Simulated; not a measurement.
# Si2CaCu2, a composed functional: a self-consistent calculation at fixed positions

Program: an electronic-structure code (development build), plane waves with its own PAW datasets. The cell matches entry 7222657 of the Crystallography Open Database, at 0.985 times its volume per atom.

## Input

Lengths are in Å, energies in eV and positions fractional. Keys for the starting density, mixing and convergence are left out.

```yaml
crystal:
  lattice:
    - [0.0, 4.019534, 0.0]
    - [4.019534, 0.0, 0.0]
    - [2.009767, 2.009767, -4.97467]
  atoms:
    - { symbol: Si, position: [0.384, 0.384, 0.232] }
    - { symbol: Si, position: [0.616, 0.616, 0.768] }
    - { symbol: Ca, position: [0.0, 0.0, 0.0] }
    - { symbol: Cu, position: [0.75, 0.25, 0.5] }
    - { symbol: Cu, position: [0.25, 0.75, 0.5] }
kpoints:
  mp_grid: { grid: [5, 5, 4], shift: [0.5, 0.5, 0.0] }
magnetization:
  spin_polarized: false
scf:
  occupations: { method: fermi_dirac }
  lower_state_search: "off"
hamiltonian:
  pseudopotentials: { kind: paw }
  xc: { exchange: pbe, correlation: pbe }
basis:
  ecutwfc: 420
```

## Result

- Free energy: -16340.9039 eV per cell, -3268.1808 eV per atom (its zero depends on the PAW datasets)
- Energy extrapolated to zero smearing: -16340.8780 eV per cell
- Valence electrons: 56
- k-points at the start of the run: 33
- Spin: not polarised

Electrons near each atom are the smooth valence density's integral over a sphere (radii in Å: Si 1.40, Ca 1.40, Cu 1.40). The spheres may overlap, only waves up to 11 Å⁻¹ are summed, and the values aren't ionic charges.

| Atom | Electrons |
|---|---|
| Si 1 | 3.59 |
| Si 2 | 3.59 |
| Ca 3 | 8.53 |
| Cu 4 | 18.68 |
| Cu 5 | 18.68 |

Long-wave Fourier components of the smooth valence density, as its integral over the cell times exp(-iG·r), in electrons:

| h k l | d, Å | Re | Im |
|---|---|---|---|
| 0 0 1 | 4.975 | -25.8 | 0.00 |
| 0 1 0 | 3.727 | 3.97 | 0.00 |
| 0 1 1 | 3.727 | 3.97 | 0.00 |
| 1 0 0 | 3.727 | 3.97 | 0.00 |
| 1 0 1 | 3.727 | 3.97 | 0.00 |
| 1 1 1 | 2.842 | -21.2 | 0.00 |
| 1 -1 0 | 2.842 | -21.2 | 0.00 |
| 0 1 2 | 2.558 | 5.49 | 0.00 |
| 0 1 -1 | 2.558 | 5.50 | 0.00 |
| 1 0 2 | 2.558 | 5.49 | 0.00 |
| 1 0 -1 | 2.558 | 5.50 | 0.00 |
| 0 0 2 | 2.487 | 30.0 | 0.00 |
| 1 1 0 | 2.468 | 31.0 | 0.00 |
| 1 1 2 | 2.468 | 31.0 | 0.00 |

This state isn't known to be the ground state.
